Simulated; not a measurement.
# Zr8O16, r2SCAN +U: a self-consistent calculation at fixed positions

Program: an electronic-structure code (development build), plane waves with its own PAW datasets. The cell is a crystal's, with a point defect. It was generated, and needn't be a real material.

## Input

Lengths are in Å, energies in eV and positions fractional. Keys for the starting density, mixing and convergence are left out.

```yaml
crystal:
  lattice:
    - [0.0, 5.09079432, 5.09079432]
    - [5.09079432, 0.0, 5.09079432]
    - [5.09079432, 5.09079432, 0.0]
  atoms:
    - { symbol: Zr, position: [0.004822429, 0.004822429, 0.004822429] }
    - { symbol: Zr, position: [0.004822429, 0.004822429, 0.485532712] }
    - { symbol: Zr, position: [0.004822429, 0.485532712, 0.004822429] }
    - { symbol: Zr, position: [0.0, 0.5, 0.5] }
    - { symbol: Zr, position: [0.485532712, 0.004822429, 0.004822429] }
    - { symbol: Zr, position: [0.5, 0.0, 0.5] }
    - { symbol: Zr, position: [0.5, 0.5, 0.0] }
    - { symbol: Zr, position: [0.5, 0.5, 0.5] }
    - { symbol: O, position: [0.125, 0.125, 0.125] }
    - { symbol: O, position: [0.125, 0.125, 0.625] }
    - { symbol: O, position: [0.125, 0.625, 0.125] }
    - { symbol: O, position: [0.125, 0.625, 0.625] }
    - { symbol: O, position: [0.625, 0.125, 0.125] }
    - { symbol: O, position: [0.625, 0.125, 0.625] }
    - { symbol: O, position: [0.625, 0.625, 0.125] }
    - { symbol: O, position: [0.625, 0.625, 0.625] }
    - { symbol: O, position: [0.375, 0.375, 0.375] }
    - { symbol: O, position: [0.375, 0.375, 0.875] }
    - { symbol: O, position: [0.375, 0.875, 0.375] }
    - { symbol: O, position: [0.375, 0.875, 0.875] }
    - { symbol: O, position: [0.875, 0.375, 0.375] }
    - { symbol: O, position: [0.875, 0.375, 0.875] }
    - { symbol: O, position: [0.875, 0.875, 0.375] }
    - { symbol: O, position: [0.875, 0.875, 0.875], spin: 1.0 }
kpoints:
  mp_grid: { grid: [3, 3, 3], shift: [0.0, 0.0, 0.0] }
magnetization:
  spin_polarized: true
scf:
  occupations: { method: fermi_dirac }
hamiltonian:
  pseudopotentials: { kind: paw }
  xc: r2scan
  hubbard:
    projectors: all-electron-ortho-atomic
    sites: [{ species: O, l: p, u_eff: 7.46 }]
basis:
  ecutwfc: 500
total_charge: 1
```

## Result

- Free energy: -42669.6689 eV per cell, -1777.9029 eV per atom (its zero depends on the PAW datasets)
- Energy extrapolated to zero smearing: -42669.6689 eV per cell
- Valence electrons: 191
- k-points at the start of the run: 14 (the crystal's symmetry wasn't imposed)
- Spin: collinear
- Total spin moment of the cell: about 1.0 μB

Electrons near each atom are the smooth valence density's integral over a sphere (radii in Å: Zr 1.40, O 0.95). The spheres may overlap, only waves up to 11 Å⁻¹ are summed, and the values aren't ionic charges. The spin moments are the program's own, from other spheres that don't overlap.

| Atom | Electrons | Spin moment, μB |
|---|---|---|
| Zr 1 | 9.92 | 0.00 |
| Zr 2 | 9.92 | 0.00 |
| Zr 3 | 9.92 | 0.00 |
| Zr 4 | 9.88 | 0.00 |
| Zr 5 | 9.92 | 0.00 |
| Zr 6 | 9.88 | 0.00 |
| Zr 7 | 9.88 | 0.00 |
| Zr 8 | 9.88 | 0.00 |
| O 9 | 6.00 | 0.01 |
| O 10 | 5.91 | 0.06 |
| O 11 | 5.92 | 0.00 |
| O 12 | 5.92 | 0.00 |
| O 13 | 5.92 | 0.00 |
| O 14 | 5.92 | 0.00 |
| O 15 | 5.91 | 0.06 |
| O 16 | 5.93 | 0.00 |
| O 17 | 5.93 | 0.01 |
| O 18 | 5.94 | 0.00 |
| O 19 | 5.94 | 0.00 |
| O 20 | 5.94 | 0.00 |
| O 21 | 5.94 | 0.00 |
| O 22 | 5.94 | 0.00 |
| O 23 | 5.94 | 0.00 |
| O 24 | 5.62 | 0.82 |

Long-wave Fourier components of the smooth valence density, as its integral over the cell times exp(-iG·r), in electrons:

| h k l | d, Å | Re | Im |
|---|---|---|---|
| 0 0 1 | 5.878 | -0.19 | -1.80 |
| 0 1 0 | 5.878 | -0.19 | -1.80 |
| 1 0 0 | 5.878 | -0.19 | -1.80 |
| 1 1 1 | 5.878 | 0.19 | -1.80 |
| 0 1 1 | 5.091 | 0.00 | -2.32 |
| 1 0 1 | 5.091 | 0.00 | -2.32 |
| 1 1 0 | 5.091 | 0.00 | -2.19 |
| 0 1 -1 | 3.600 | -0.16 | 0.00 |
| 1 0 -1 | 3.600 | -0.16 | 0.00 |
| 1 1 2 | 3.600 | 0.30 | 0.00 |
| 1 2 1 | 3.600 | 0.16 | 0.00 |
| 1 -1 0 | 3.600 | -0.30 | 0.00 |
| 2 1 1 | 3.600 | 0.16 | 0.00 |
| 0 1 2 | 3.070 | 0.13 | -0.56 |

This state isn't known to be the ground state.
